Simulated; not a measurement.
# FePO4, PBEsol with spin-orbit coupling: a self-consistent calculation at fixed positions

Program: an electronic-structure code (development build), plane waves with its own PAW datasets. The cell is a known structure type with other elements put in, at an estimated volume. It was generated, and needn't be a real material.

## Input

Lengths are in Å, energies in eV and positions fractional. Keys for the starting density, mixing and convergence are left out.

```yaml
crystal:
  lattice:
    - [3.706314, 0.0, 0.0]
    - [0.0, 2.420017, 0.0]
    - [0.176808, 0.0, 3.893513]
  atoms:
    - { symbol: Fe, position: [0.0, 0.0, 0.0], spin: 4, spin_axis: [-0.42557, -0.5985, -0.67874] }
    - { symbol: P, position: [0.5, 0.5, 0.5] }
    - { symbol: O, position: [0.69, 0.0, 0.33] }
    - { symbol: O, position: [0.31, 0.0, 0.67] }
    - { symbol: O, position: [0.774, 0.5, 0.814] }
    - { symbol: O, position: [0.226, 0.5, 0.186] }
kpoints:
  mp_grid: { grid: [5, 7, 5], shift: [0.5, 0.5, 0.5] }
magnetization:
  noncollinear: true
  spin_orbit: true
scf:
  occupations: { method: fermi_dirac }
hamiltonian:
  pseudopotentials: { kind: paw_fr }
  xc: pbesol
basis:
  ecutwfc: 420
```

## Result

- Free energy: -7425.0759 eV per cell, -1237.5127 eV per atom (its zero depends on the PAW datasets)
- Energy extrapolated to zero smearing: -7425.0448 eV per cell
- Valence electrons: 45
- k-points at the start of the run: 88
- Spin: spinor wavefunctions
- Total spin moment of the cell: about (0.0, -0.7, -0.1) μB

Electrons near each atom are the smooth valence density's integral over a sphere (radii in Å: Fe 1.40, P 1.39, O 0.95). The spheres may overlap, only waves up to 11 Å⁻¹ are summed, and the values aren't ionic charges. The spin moments are the program's own, under a smooth weight round each atom that overlaps its neighbours', so an atom can show some of a neighbour's spin and they needn't add up to the total.

| Atom | Electrons | Spin moment (x, y, z), μB |
|---|---|---|
| Fe 1 | 21.32 | 0.03, -0.59, -0.07 |
| P 2 | 12.49 | 0.00, -0.02, 0.00 |
| O 3 | 6.44 | 0.00, -0.07, -0.01 |
| O 4 | 6.44 | 0.00, -0.07, -0.01 |
| O 5 | 6.28 | 0.01, -0.19, -0.02 |
| O 6 | 6.28 | 0.01, -0.19, -0.02 |

Long-wave Fourier components of the smooth valence density, as its integral over the cell times exp(-iG·r), in electrons:

| h k l | d, Å | Re | Im |
|---|---|---|---|
| 0 0 1 | 3.893 | 9.51 | 0.00 |
| 1 0 0 | 3.703 | 8.16 | 0.00 |
| 1 0 1 | 2.746 | 13.2 | 0.00 |
| 1 0 -1 | 2.624 | 14.4 | 0.00 |
| 0 1 0 | 2.420 | 9.11 | 0.00 |
| 0 1 1 | 2.055 | 3.46 | 0.00 |
| 0 1 -1 | 2.055 | 3.46 | 0.00 |
| 1 1 0 | 2.026 | 5.67 | 0.00 |
| 1 -1 0 | 2.026 | 5.67 | 0.00 |
| 0 0 2 | 1.947 | 1.27 | 0.00 |
| 2 0 0 | 1.851 | -1.25 | 0.00 |
| 1 1 1 | 1.816 | 17.5 | 0.00 |
| 1 -1 1 | 1.816 | 17.5 | 0.00 |
| 1 1 -1 | 1.779 | -1.12 | 0.00 |

This state isn't known to be the ground state.
